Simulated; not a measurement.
# B3Se2Y2, r2SCAN with spin-orbit coupling: a self-consistent calculation at fixed positions

Program: an electronic-structure code (development build), plane waves with its own PAW datasets. The cell is a known structure type with other elements put in, then strained and with its atoms displaced. It was generated, and needn't be a real material.

## Input

Lengths are in Å, energies in eV and positions fractional. Keys for the starting density, mixing and convergence are left out.

```yaml
crystal:
  lattice:
    - [3.913936, 0.002984, 0.009263]
    - [1.950937, -7.823879, 0.022672]
    - [-0.009878, 0.009517, -4.134911]
  atoms:
    - { symbol: B, position: [0.958939, 0.02423, 0.005804] }
    - { symbol: Se, position: [0.113284, 0.789649, 0.025653] }
    - { symbol: Se, position: [0.836866, 0.222848, 0.985483] }
    - { symbol: B, position: [0.202862, 0.557304, 0.008011] }
    - { symbol: B, position: [0.760105, 0.430266, 0.969769] }
    - { symbol: "Y", position: [0.361484, 0.292468, 0.489168] }
    - { symbol: "Y", position: [0.61679, 0.70535, 0.495703] }
kpoints:
  mp_grid: { grid: [5, 3, 4], shift: [0.5, 0.5, 0.5] }
magnetization:
  noncollinear: true
  spin_orbit: true
scf:
  occupations: { method: fermi_dirac, width: 0.1303 }
hamiltonian:
  pseudopotentials: { kind: paw_fr }
  xc: r2scan
basis:
  ecutwfc: 500
```

## Result

- Free energy: -19122.5177 eV per cell, -2731.7882 eV per atom (its zero depends on the PAW datasets)
- Energy extrapolated to zero smearing: -19122.3912 eV per cell
- Valence electrons: 63
- k-points at the start of the run: 30
- Spin: spinor wavefunctions, with every site's spin moment under 0.01 μB

Electrons near each atom are the smooth valence density's integral over a sphere (radii in Å: B 1.15, Se 1.40, Y 1.40). The spheres may overlap, only waves up to 11 Å⁻¹ are summed, and the values aren't ionic charges.

| Atom | Electrons |
|---|---|
| B 1 | 3.84 |
| Se 2 | 15.80 |
| Se 3 | 16.41 |
| B 4 | 2.84 |
| B 5 | 3.33 |
| Y 6 | 8.93 |
| Y 7 | 8.86 |

Long-wave Fourier components of the smooth valence density, as its integral over the cell times exp(-iG·r), in electrons:

| h k l | d, Å | Re | Im |
|---|---|---|---|
| 0 1 0 | 7.825 | -1.32 | -0.85 |
| 0 0 1 | 4.135 | 17.2 | -1.40 |
| 0 2 0 | 3.913 | -29.5 | 1.31 |
| 1 0 0 | 3.798 | 9.02 | 2.40 |
| 1 1 0 | 3.796 | 17.7 | 2.42 |
| 0 1 -1 | 3.663 | 4.13 | -0.22 |
| 0 1 1 | 3.649 | 10.0 | -1.12 |
| 1 -1 0 | 3.133 | -4.09 | -1.63 |
| 1 2 0 | 3.128 | 4.26 | -0.01 |
| 0 2 -1 | 2.849 | -8.68 | 0.25 |
| 0 2 1 | 2.835 | -6.75 | 2.37 |
| 1 1 -1 | 2.804 | 22.8 | 2.80 |
| 1 0 -1 | 2.802 | 23.7 | 3.52 |
| 1 0 1 | 2.792 | 18.9 | 2.48 |

This state isn't known to be the ground state.
